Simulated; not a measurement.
# HoBr, r2SCAN: a self-consistent calculation at fixed positions

Program: an electronic-structure code (development build), plane waves with its own PAW datasets. The cell is a known structure type with other elements put in, at an estimated volume. It was generated, and needn't be a real material.

## Input

Lengths are in Å, energies in eV and positions fractional. Keys for the starting density, mixing and convergence are left out.

```yaml
crystal:
  lattice:
    - [0.0, 2.840995, 2.840995]
    - [2.840995, 0.0, 2.840995]
    - [2.840995, 2.840995, 0.0]
  atoms:
    - { symbol: Ho, position: [0.0, 0.0, 0.0] }
    - { symbol: Br, position: [0.5, 0.5, 0.5] }
kpoints:
  mp_grid: { grid: [6, 6, 6], shift: [0.0, 0.0, 0.0] }
magnetization:
  spin_polarized: false
scf:
  occupations: { method: cold, width: 0.0673 }
hamiltonian:
  pseudopotentials: { kind: paw }
  xc: r2scan
basis:
  ecutwfc: 500
```

## Result

- Free energy: -14123.2351 eV per cell, -7061.6176 eV per atom (its zero depends on the PAW datasets)
- Energy extrapolated to zero smearing: -14123.2257 eV per cell
- Valence electrons: 28
- k-points at the start of the run: 112 (the crystal's symmetry wasn't imposed)
- Spin: not polarised

Electrons near each atom are the smooth valence density's integral over a sphere (radii in Å: Ho 1.40, Br 1.40). The spheres may overlap, only waves up to 11 Å⁻¹ are summed, and the values aren't ionic charges.

| Atom | Electrons |
|---|---|
| Ho 1 | 19.11 |
| Br 2 | 6.35 |

Long-wave Fourier components of the smooth valence density, as its integral over the cell times exp(-iG·r), in electrons:

| h k l | d, Å | Re | Im |
|---|---|---|---|
| 0 0 1 | 3.280 | 11.2 | 0.00 |
| 0 1 0 | 3.280 | 11.2 | 0.00 |
| 1 0 0 | 3.280 | 11.2 | 0.00 |
| 1 1 1 | 3.280 | 11.2 | 0.00 |
| 0 1 1 | 2.841 | 15.7 | 0.00 |
| 1 0 1 | 2.841 | 15.7 | 0.00 |
| 1 1 0 | 2.841 | 15.7 | 0.00 |
| 0 1 -1 | 2.009 | 10.3 | 0.00 |
| 1 0 -1 | 2.009 | 10.3 | 0.00 |
| 1 1 2 | 2.009 | 10.3 | 0.00 |
| 1 2 1 | 2.009 | 10.3 | 0.00 |
| 1 -1 0 | 2.009 | 10.3 | 0.00 |
| 2 1 1 | 2.009 | 10.3 | 0.00 |
| 1 1 -1 | 1.713 | 7.50 | 0.00 |

This state isn't known to be the ground state.
